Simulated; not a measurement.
# CuPt, a composed functional: a self-consistent calculation at fixed positions

Program: an electronic-structure code (development build), plane waves with its own PAW datasets. The cell is strained, with displaced atoms. It was generated, and needn't be a real material.

## Input

Lengths are in Å, energies in eV and positions fractional. Keys for the starting density, mixing and convergence are left out.

```yaml
crystal:
  lattice:
    - [3.800325, 0.127392, 0.008839]
    - [0.091571, 3.866473, -0.095389]
    - [-0.028189, -0.133303, 3.805783]
  atoms:
    - { symbol: Cu, position: [0.967764, 0.96805, 0.970686] }
    - { symbol: Pt, position: [0.520327, 0.527349, 0.489968] }
kpoints:
  mp_grid: { grid: [5, 5, 5], shift: [0.5, 0.0, 0.5] }
magnetization:
  spin_polarized: false
scf:
  occupations: { method: gaussian, width: 0.0125 }
  lower_state_search: "off"
hamiltonian:
  pseudopotentials: { kind: paw }
  xc: { exchange: r2scan, correlation: pbe }
basis:
  ecutwfc: 500
```

## Result

- Free energy: -19161.1546 eV per cell, -9580.5773 eV per atom (its zero depends on the PAW datasets)
- Energy extrapolated to zero smearing: -19161.1546 eV per cell
- Valence electrons: 37
- k-points at the start of the run: 63
- Spin: not polarised

Electrons near each atom are the smooth valence density's integral over a sphere (radii in Å: Cu 1.40, Pt 1.40). The spheres may overlap, only waves up to 11 Å⁻¹ are summed, and the values aren't ionic charges.

| Atom | Electrons |
|---|---|
| Cu 1 | 17.83 |
| Pt 2 | 16.50 |

Long-wave Fourier components of the smooth valence density, as its integral over the cell times exp(-iG·r), in electrons:

| h k l | d, Å | Re | Im |
|---|---|---|---|
| 0 1 0 | 3.856 | 2.68 | 5.47 |
| 0 0 1 | 3.801 | 2.60 | 2.11 |
| 1 0 0 | 3.796 | 2.63 | 4.89 |
| 0 1 -1 | 2.791 | 23.9 | -2.12 |
| 1 1 0 | 2.785 | 22.6 | 2.54 |
| 1 0 -1 | 2.690 | 23.4 | -1.59 |
| 1 0 1 | 2.682 | 22.5 | 4.58 |
| 1 -1 0 | 2.631 | 23.2 | 0.44 |
| 0 1 1 | 2.630 | 22.1 | 4.10 |
| 1 1 -1 | 2.297 | 4.86 | 5.60 |
| 1 -1 1 | 2.204 | 4.60 | 1.48 |
| 1 1 1 | 2.200 | 2.92 | 8.59 |
| 1 -1 -1 | 2.126 | 4.68 | -2.05 |
| 0 2 0 | 1.928 | 16.0 | 2.33 |

This state isn't known to be the ground state.
